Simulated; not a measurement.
# Co3S2Sn2, r2SCAN +U: a self-consistent calculation at fixed positions

Program: an electronic-structure code (development build), plane waves with its own PAW datasets. The cell is strained, with displaced atoms. It was generated, and needn't be a real material.

## Input

Lengths are in Å, energies in eV and positions fractional. Keys for the starting density, mixing and convergence are left out.

```yaml
crystal:
  lattice:
    - [2.671548, 4.635537, 0.007182]
    - [-2.711164, 4.658409, 0.022761]
    - [0.00048, -3.083858, 4.374675]
  atoms:
    - { symbol: Co, position: [0.996552, 0.003991, 0.494563] }
    - { symbol: Co, position: [0.493881, 0.991227, 0.489265] }
    - { symbol: Co, position: [0.993106, 0.482535, 0.499358] }
    - { symbol: S, position: [0.273525, 0.285803, 0.825212] }
    - { symbol: S, position: [0.706301, 0.732453, 0.141704] }
    - { symbol: Sn, position: [0.502344, 0.496722, 0.500249] }
    - { symbol: Sn, position: [0.005756, 0.000468, 0.009775] }
kpoints:
  mp_grid: { grid: [4, 4, 4], shift: [0.0, 0.5, 0.5] }
magnetization:
  spin_polarized: true
scf:
  occupations: { method: fermi_dirac }
hamiltonian:
  pseudopotentials: { kind: paw }
  xc: r2scan
  hubbard:
    projectors: all-electron-ortho-atomic
    sites: [{ species: Co, l: d, u_eff: 5.91 }]
basis:
  ecutwfc: 500
```

## Result

- Free energy: -29276.8617 eV per cell, -4182.4088 eV per atom (its zero depends on the PAW datasets)
- Energy extrapolated to zero smearing: -29276.8407 eV per cell
- Valence electrons: 91
- k-points at the start of the run: 32
- Spin: collinear
- Total spin moment of the cell: about 3.8 μB

Electrons near each atom are the smooth valence density's integral over a sphere (radii in Å: Co 1.39, S 1.32, Sn 1.40). The spheres may overlap, only waves up to 11 Å⁻¹ are summed, and the values aren't ionic charges. The spin moments are the program's own, from other spheres that don't overlap.

| Atom | Electrons | Spin moment, μB |
|---|---|---|
| Co 1 | 17.17 | 1.53 |
| Co 2 | 17.20 | 1.51 |
| Co 3 | 17.22 | 1.46 |
| S 4 | 5.87 | -0.15 |
| S 5 | 5.63 | -0.14 |
| Sn 6 | 12.38 | -0.13 |
| Sn 7 | 12.28 | -0.02 |

Long-wave Fourier components of the smooth valence density, as its integral over the cell times exp(-iG·r), in electrons:

| h k l | d, Å | Re | Im |
|---|---|---|---|
| 0 1 0 | 4.417 | 13.3 | -1.36 |
| 0 0 1 | 4.385 | -39.4 | -1.70 |
| 1 0 0 | 4.374 | 12.8 | 0.04 |
| 1 1 -1 | 4.373 | 12.8 | 3.44 |
| 1 1 0 | 3.807 | -1.14 | -3.87 |
| 0 1 -1 | 3.796 | -1.28 | 4.31 |
| 1 0 -1 | 3.795 | -1.39 | -0.39 |
| 0 1 1 | 2.700 | 5.99 | -0.39 |
| 1 2 -1 | 2.695 | 7.37 | -1.68 |
| 1 -1 0 | 2.691 | 6.95 | 1.58 |
| 1 0 1 | 2.681 | 5.65 | -0.28 |
| 1 1 -2 | 2.676 | 5.80 | -2.06 |
| 2 1 -1 | 2.675 | 6.72 | 1.40 |
| 1 2 0 | 2.305 | 12.1 | 0.42 |

This state isn't known to be the ground state.
